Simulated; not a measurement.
# NLi3, r2SCAN: a self-consistent calculation at fixed positions

Program: an electronic-structure code (development build), plane waves with its own PAW datasets. The cell is strained, with displaced atoms. It was generated, and needn't be a real material.

## Input

Lengths are in Å, energies in eV and positions fractional. Keys for the starting density, mixing and convergence are left out.

```yaml
crystal:
  lattice:
    - [1.943778, 3.118152, 0.063871]
    - [-1.878413, 3.080413, 0.067158]
    - [-0.003456, 0.079537, 3.936627]
  atoms:
    - { symbol: "N", position: [0.966783, 0.016945, 0.001812] }
    - { symbol: Li, position: [0.987238, 0.998291, 0.489954] }
    - { symbol: Li, position: [0.347446, 0.325995, 0.982511] }
    - { symbol: Li, position: [0.640133, 0.681119, 0.989149] }
kpoints:
  mp_grid: { grid: [6, 6, 5], shift: [0.5, 0.0, 0.0] }
magnetization:
  spin_polarized: false
scf:
  occupations: { method: fermi_dirac }
  lower_state_search: "off"
hamiltonian:
  pseudopotentials: { kind: paw }
  xc: r2scan
basis:
  ecutwfc: 500
```

## Result

- Free energy: -1001.8272 eV per cell, -250.4568 eV per atom (its zero depends on the PAW datasets)
- Energy extrapolated to zero smearing: -1001.8272 eV per cell
- Valence electrons: 14
- k-points at the start of the run: 90
- Spin: not polarised

Electrons near each atom are the smooth valence density's integral over a sphere (radii in Å: N 1.02, Li 1.40). The spheres may overlap, only waves up to 11 Å⁻¹ are summed, and the values aren't ionic charges.

| Atom | Electrons |
|---|---|
| N 1 | 4.76 |
| Li 2 | 3.23 |
| Li 3 | 3.22 |
| Li 4 | 3.23 |

Long-wave Fourier components of the smooth valence density, as the integral over the cell of the density times exp(-iG·r), in electrons:

| h k l | d, Å | Re | Im |
|---|---|---|---|
| 0 0 1 | 3.934 | 6.57 | 0.19 |
| 1 0 0 | 3.283 | 3.43 | 0.89 |
| 0 1 0 | 3.223 | 4.07 | -0.36 |
| 1 1 0 | 3.097 | 3.88 | 0.53 |
| 1 0 1 | 2.545 | -0.81 | 0.08 |
| 0 1 1 | 2.522 | -0.24 | -0.56 |
| 1 0 -1 | 2.496 | -1.01 | 0.70 |
| 1 1 1 | 2.484 | -0.41 | -0.16 |
| 0 1 -1 | 2.465 | -0.42 | -0.01 |
| 1 1 -1 | 2.386 | -0.42 | 0.36 |
| 0 0 2 | 1.967 | 6.27 | 0.67 |
| 1 -1 0 | 1.911 | 5.95 | 0.83 |
| 2 1 0 | 1.832 | 5.68 | 0.89 |
| 1 2 0 | 1.801 | 5.74 | 0.13 |

This state isn't known to be the ground state.
